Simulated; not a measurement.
# BaCr2As2, r2SCAN0: a self-consistent calculation at fixed positions

Program: an electronic-structure code (development build), plane waves with its own PAW datasets. The cell is a known structure type with other elements put in, at an estimated volume. It was generated, and needn't be a real material.

## Input

Lengths are in Å, energies in eV and positions fractional. Keys for the starting density, mixing and convergence are left out.

```yaml
crystal:
  lattice:
    - [-2.79271641, 2.77316664, 0.0]
    - [0.0, 2.77316664, 6.44684319]
    - [2.79271641, 2.77316664, 0.0]
  atoms:
    - { symbol: Ba, position: [0.0, 0.0, 0.0] }
    - { symbol: Cr, position: [0.75, 0.5, 0.25], spin: 3.0 }
    - { symbol: Cr, position: [0.25, 0.5, 0.75], spin: 3.0 }
    - { symbol: As, position: [0.64583, 0.70834, 0.64583] }
    - { symbol: As, position: [0.35417, 0.29166, 0.35417] }
kpoints:
  mp_grid: { grid: [3, 2, 3], shift: [0, 0, 0] }
magnetization:
  spin_polarized: true
scf:
  occupations: { method: fermi_dirac }
hamiltonian:
  pseudopotentials: { kind: paw }
  xc: r2scan0
basis:
  ecutwfc: 500
```

## Result

The hybrid ran on the mesh above. Its free energy and density were then corrected to a 5×3×5 mesh, by adding the change that an r2SCAN run showed between the two meshes.

- Free energy: -22457.2509 eV per cell, -4491.4502 eV per atom (its zero depends on the PAW datasets)
- Valence electrons: 68
- Spin: collinear
- Total spin moment of the cell: about -0.5 μB

Electrons near each atom are the smooth valence density's integral over a sphere (radii in Å: Ba 1.40, Cr 1.40, As 1.40). The spheres may overlap, only waves up to 11 Å⁻¹ are summed, and the values aren't ionic charges. The spin moments are the program's own, from other spheres that don't overlap.

| Atom | Electrons | Spin moment, μB |
|---|---|---|
| Ba 1 | 7.39 | -0.01 |
| Cr 2 | 13.66 | 3.10 |
| Cr 3 | 13.67 | -3.29 |
| As 4 | 14.58 | -0.06 |
| As 5 | 14.58 | -0.06 |

Long-wave Fourier components of the smooth valence density, as the integral over the cell of the density times exp(-iG·r), in electrons:

| h k l | d, Å | Re | Im |
|---|---|---|---|
| 0 1 0 | 6.447 | -24.8 | 0.00 |
| 0 0 1 | 3.764 | -9.25 | 0.02 |
| 0 1 1 | 3.764 | -9.25 | -0.02 |
| 1 0 0 | 3.764 | -9.25 | -0.02 |
| 1 1 0 | 3.764 | -9.25 | 0.02 |
| 0 2 0 | 3.223 | 5.07 | 0.00 |
| 0 1 -1 | 2.902 | 21.4 | 0.01 |
| 0 2 1 | 2.902 | 21.4 | 0.02 |
| 1 2 0 | 2.902 | 21.4 | -0.02 |
| 1 -1 0 | 2.902 | 21.4 | 0.01 |
| 1 0 -1 | 2.793 | 4.35 | 0.00 |
| 1 1 1 | 2.773 | 4.29 | 0.00 |
| 1 1 -1 | 2.563 | 14.6 | 0.00 |
| 1 -1 -1 | 2.563 | 14.6 | 0.00 |

This state isn't known to be the ground state. The atoms' spin moments are those before the correction to the finer mesh.
